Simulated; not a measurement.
# Mo2As12, PBE: a self-consistent calculation at fixed positions

Program: an electronic-structure code (development build), plane waves with its own PAW datasets. The cell is a known structure type with other elements put in, then strained and with its atoms displaced. It was generated, and needn't be a real material.

## Input

Lengths are in Å, energies in eV and positions fractional. Keys for the starting density, mixing and convergence are left out.

```yaml
crystal:
  lattice:
    - [4.642861, 4.512059, -0.010225]
    - [4.647799, -4.517129, -0.008861]
    - [4.358084, -0.001156, -7.983757]
  atoms:
    - { symbol: Mo, position: [0.73887, 0.265491, 0.498808] }
    - { symbol: Mo, position: [0.26689, 0.757067, 0.000611] }
    - { symbol: As, position: [0.850906, 0.62023, 0.783273] }
    - { symbol: As, position: [0.615404, 0.851025, 0.276678] }
    - { symbol: As, position: [0.074034, 0.412817, 0.273917] }
    - { symbol: As, position: [0.423327, 0.07504, 0.764435] }
    - { symbol: As, position: [0.901813, 0.867289, 0.588506] }
    - { symbol: As, position: [0.882323, 0.90548, 0.095707] }
    - { symbol: As, position: [0.090631, 0.544045, 0.858875] }
    - { symbol: As, position: [0.549932, 0.092216, 0.361066] }
    - { symbol: As, position: [0.795785, 0.37591, 0.729508] }
    - { symbol: As, position: [0.375969, 0.812711, 0.215977] }
    - { symbol: As, position: [0.546826, 0.545808, 0.956356] }
    - { symbol: As, position: [0.531, 0.565424, 0.457493] }
kpoints:
  mp_grid: { grid: [3, 3, 3], shift: [0.5, 0.0, 0.5] }
magnetization:
  spin_polarized: false
scf:
  occupations: { method: fermi_dirac }
  lower_state_search: "off"
hamiltonian:
  pseudopotentials: { kind: paw }
  xc: pbe
basis:
  ecutwfc: 420
```

## Result

- Free energy: -68155.8449 eV per cell, -4868.2746 eV per atom (its zero depends on the PAW datasets)
- Energy extrapolated to zero smearing: -68155.7039 eV per cell
- Valence electrons: 208
- k-points at the start of the run: 14
- Spin: not polarised

Electrons near each atom are the smooth valence density's integral over a sphere (radii in Å: Mo 1.40, As 1.40). The spheres may overlap, only waves up to 11 Å⁻¹ are summed, and the values aren't ionic charges.

| Atom | Electrons |
|---|---|
| Mo 1 | 12.93 |
| Mo 2 | 13.01 |
| As 3 | 17.13 |
| As 4 | 17.18 |
| As 5 | 13.98 |
| As 6 | 14.07 |
| As 7 | 14.74 |
| As 8 | 14.78 |
| As 9 | 14.68 |
| As 10 | 14.57 |
| As 11 | 14.77 |
| As 12 | 14.93 |
| As 13 | 14.72 |
| As 14 | 14.77 |

Long-wave Fourier components of the smooth valence density, as its integral over the cell times exp(-iG·r), in electrons:

| h k l | d, Å | Re | Im |
|---|---|---|---|
| 0 0 1 | 7.975 | 0.41 | -0.26 |
| 0 1 0 | 6.051 | -13.0 | 32.6 |
| 1 0 0 | 6.045 | -16.3 | 30.9 |
| 0 1 1 | 5.952 | 2.18 | 2.45 |
| 1 0 1 | 5.947 | -1.93 | -5.61 |
| 1 1 1 | 4.643 | 0.27 | -3.01 |
| 1 -1 0 | 4.515 | -29.2 | 0.18 |
| 0 1 -1 | 4.158 | -21.2 | 52.6 |
| 1 0 -1 | 4.156 | 23.0 | -49.6 |
| 1 1 0 | 4.073 | -8.36 | -0.85 |
| 0 1 2 | 4.062 | 4.70 | -24.5 |
| 1 0 2 | 4.061 | 1.15 | -23.6 |
| 0 0 2 | 3.987 | -21.6 | 20.2 |
| 1 1 2 | 3.954 | 80.0 | -7.78 |

This state isn't known to be the ground state.
